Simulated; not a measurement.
# Ce3LaPd4Pb2, r2SCAN: a self-consistent calculation at fixed positions

Program: an electronic-structure code (development build), plane waves with its own PAW datasets. The cell is a crystal's, with a point defect. It was generated, and needn't be a real material.

## Input

Lengths are in Å, energies in eV and positions fractional. Keys for the starting density, mixing and convergence are left out.

```yaml
crystal:
  lattice:
    - [7.928471, 0.004655, 0.010224]
    - [0.004655, 7.922683, 0.003891]
    - [0.004997, 0.001902, 3.876698]
  atoms:
    - { symbol: Ce, position: [0.179352, 0.684538, 0.482609] }
    - { symbol: La, position: [0.319319, 0.173355, 0.498444] }
    - { symbol: Ce, position: [0.819438, 0.318298, 0.510205] }
    - { symbol: Ce, position: [0.681053, 0.814622, 0.49622] }
    - { symbol: Pd, position: [0.372591, 0.876368, 0.999934] }
    - { symbol: Pd, position: [0.130441, 0.3739, 0.999066] }
    - { symbol: Pd, position: [0.625338, 0.124387, 0.015683] }
    - { symbol: Pd, position: [0.88625, 0.619888, 0.990726] }
    - { symbol: Pb, position: [0.006227, 0.008251, 0.991346] }
    - { symbol: Pb, position: [0.505698, 0.500879, 0.997209] }
kpoints:
  mp_grid: { grid: [3, 3, 5], shift: [0.5, 0.0, 0.5] }
magnetization:
  spin_polarized: false
scf:
  occupations: { method: methfessel_paxton, width: 0.0137 }
  lower_state_search: "off"
hamiltonian:
  pseudopotentials: { kind: paw }
  xc: r2scan
basis:
  ecutwfc: 500
```

## Result

- Free energy: -77826.2140 eV per cell, -7782.6214 eV per atom (its zero depends on the PAW datasets)
- Energy extrapolated to zero smearing: -77826.2141 eV per cell
- Valence electrons: 147
- k-points at the start of the run: 23
- Spin: not polarised

Electrons near each atom are the smooth valence density's integral over a sphere (radii in Å: Ce 1.40, La 1.40, Pd 1.40, Pb 1.40). The spheres may overlap, only waves up to 11 Å⁻¹ are summed, and the values aren't ionic charges.

| Atom | Electrons |
|---|---|
| Ce 1 | 9.30 |
| La 2 | 8.26 |
| Ce 3 | 9.30 |
| Ce 4 | 9.28 |
| Pd 5 | 17.40 |
| Pd 6 | 17.38 |
| Pd 7 | 17.38 |
| Pd 8 | 17.37 |
| Pb 9 | 12.12 |
| Pb 10 | 12.11 |

Long-wave Fourier components of the smooth valence density, as its integral over the cell times exp(-iG·r), in electrons:

| h k l | d, Å | Re | Im |
|---|---|---|---|
| 1 0 0 | 7.928 | 1.11 | -0.56 |
| 0 1 0 | 7.923 | -0.17 | 0.14 |
| 1 1 0 | 5.607 | -13.9 | -1.13 |
| 1 -1 0 | 5.601 | -16.6 | -0.37 |
| 2 0 0 | 3.964 | 3.10 | -2.18 |
| 0 2 0 | 3.961 | 3.38 | -0.94 |
| 0 0 1 | 3.877 | 49.0 | -0.30 |
| 2 1 0 | 3.547 | -22.1 | 0.51 |
| 1 2 0 | 3.545 | 21.3 | -1.85 |
| 2 -1 0 | 3.543 | 20.0 | -1.06 |
| 1 -2 0 | 3.542 | -21.6 | 1.31 |
| 1 0 1 | 3.486 | -0.17 | -0.02 |
| 0 1 1 | 3.483 | -0.48 | -2.75 |
| 0 1 -1 | 3.481 | 0.24 | -0.39 |

This state isn't known to be the ground state.
